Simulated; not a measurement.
# Rb2GeCl6, PBE: a self-consistent calculation at fixed positions

Program: an electronic-structure code (development build), plane waves with its own PAW datasets. The cell is a known structure type with other elements put in, at an estimated volume. It was generated, and needn't be a real material.

## Input

Lengths are in Å, energies in eV and positions fractional. Keys for the starting density, mixing and convergence are left out.

```yaml
crystal:
  lattice:
    - [0.0, 5.006807, 5.006807]
    - [5.006807, 0.0, 5.006807]
    - [5.006807, 5.006807, 0.0]
  atoms:
    - { symbol: Rb, position: [0.25, 0.25, 0.25] }
    - { symbol: Rb, position: [0.75, 0.75, 0.75] }
    - { symbol: Ge, position: [0.0, 0.0, 0.0] }
    - { symbol: Cl, position: [0.77, 0.23, 0.23] }
    - { symbol: Cl, position: [0.23, 0.77, 0.23] }
    - { symbol: Cl, position: [0.23, 0.77, 0.77] }
    - { symbol: Cl, position: [0.77, 0.23, 0.77] }
    - { symbol: Cl, position: [0.23, 0.23, 0.77] }
    - { symbol: Cl, position: [0.77, 0.77, 0.23] }
kpoints:
  mp_grid: { grid: [3, 3, 3], shift: [0.0, 0.0, 0.0] }
magnetization:
  spin_polarized: false
scf:
  occupations: { method: fermi_dirac }
  lower_state_search: "off"
hamiltonian:
  pseudopotentials: { kind: paw }
  xc: pbe
basis:
  ecutwfc: 420
```

## Result

- Free energy: -17319.0851 eV per cell, -1924.3428 eV per atom (its zero depends on the PAW datasets)
- Energy extrapolated to zero smearing: -17319.0851 eV per cell
- Valence electrons: 74
- k-points at the start of the run: 4
- Spin: not polarised

Electrons near each atom are the smooth valence density's integral over a sphere (radii in Å: Rb 1.40, Ge 1.40, Cl 1.28). The spheres may overlap, only waves up to 11 Å⁻¹ are summed, and the values aren't ionic charges.

| Atom | Electrons |
|---|---|
| Rb 1 | 7.46 |
| Rb 2 | 7.46 |
| Ge 3 | 13.23 |
| Cl 4 | 6.23 |
| Cl 5 | 6.23 |
| Cl 6 | 6.23 |
| Cl 7 | 6.23 |
| Cl 8 | 6.23 |
| Cl 9 | 6.23 |

Long-wave Fourier components of the smooth valence density, as its integral over the cell times exp(-iG·r), in electrons:

| h k l | d, Å | Re | Im |
|---|---|---|---|
| 0 0 1 | 5.781 | 16.6 | 0.00 |
| 0 1 0 | 5.781 | 16.6 | 0.00 |
| 1 0 0 | 5.781 | 16.6 | 0.00 |
| 1 1 1 | 5.781 | 16.6 | 0.00 |
| 0 1 1 | 5.007 | 10.1 | 0.00 |
| 1 0 1 | 5.007 | 10.1 | 0.00 |
| 1 1 0 | 5.007 | 10.1 | 0.00 |
| 0 1 -1 | 3.540 | 12.2 | 0.00 |
| 1 0 -1 | 3.540 | 12.2 | 0.00 |
| 1 1 2 | 3.540 | 12.2 | 0.00 |
| 1 2 1 | 3.540 | 12.2 | 0.00 |
| 1 -1 0 | 3.540 | 12.2 | 0.00 |
| 2 1 1 | 3.540 | 12.2 | 0.00 |
| 0 1 2 | 3.019 | 8.66 | 0.00 |

This state isn't known to be the ground state.
